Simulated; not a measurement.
# Sb2U, PBE: a self-consistent calculation at fixed positions

Program: an electronic-structure code (development build), plane waves with its own PAW datasets. The cell is a known structure type with other elements put in, at an estimated volume. It was generated, and needn't be a real material.

## Input

Lengths are in Å, energies in eV and positions fractional. Keys for the starting density, mixing and convergence are left out.

```yaml
crystal:
  lattice:
    - [4.630672, 0.0, 0.0]
    - [-2.315336, 4.010283, 0.0]
    - [0.0, 0.0, 4.410688]
  atoms:
    - { symbol: Sb, position: [0.3333, 0.6667, 0.5] }
    - { symbol: Sb, position: [0.6666, 0.3333, 0.5] }
    - { symbol: U, position: [0.0, 0.0, 0.0] }
kpoints:
  mp_grid: { grid: [5, 5, 4], shift: [0.0, 0.0, 0.0] }
magnetization:
  spin_polarized: false
scf:
  occupations: { method: fermi_dirac, width: 0.0828 }
  lower_state_search: "off"
hamiltonian:
  pseudopotentials: { kind: paw }
  xc: pbe
basis:
  ecutwfc: 420
```

## Result

- Free energy: -27057.5720 eV per cell, -9019.1907 eV per atom (its zero depends on the PAW datasets)
- Energy extrapolated to zero smearing: -27057.4358 eV per cell
- Valence electrons: 44
- k-points at the start of the run: 27
- Spin: not polarised

Electrons near each atom are the smooth valence density's integral over a sphere (radii in Å: Sb 1.40, U 1.40). The spheres may overlap, only waves up to 11 Å⁻¹ are summed, and the values aren't ionic charges.

| Atom | Electrons |
|---|---|
| Sb 1 | 13.35 |
| Sb 2 | 13.35 |
| U 3 | 10.80 |

Long-wave Fourier components of the smooth valence density, as the integral over the cell of the density times exp(-iG·r), in electrons:

| h k l | d, Å | Re | Im |
|---|---|---|---|
| 0 0 1 | 4.411 | -14.1 | 0.00 |
| 0 1 0 | 4.010 | -2.87 | 0.00 |
| 1 0 0 | 4.010 | -2.87 | 0.00 |
| 1 -1 0 | 4.010 | -2.87 | 0.00 |
| 0 1 1 | 2.967 | 14.1 | 0.00 |
| 0 1 -1 | 2.967 | 14.1 | 0.00 |
| 1 0 1 | 2.967 | 14.1 | 0.00 |
| 1 0 -1 | 2.967 | 14.1 | 0.00 |
| 1 -1 1 | 2.967 | 14.1 | 0.00 |
| 1 -1 -1 | 2.967 | 14.1 | 0.00 |
| 1 1 0 | 2.315 | 17.2 | 0.00 |
| 1 -2 0 | 2.315 | 17.2 | 0.00 |
| 2 -1 0 | 2.315 | 17.2 | 0.01 |
| 0 0 2 | 2.205 | 15.9 | 0.00 |

This state isn't known to be the ground state.
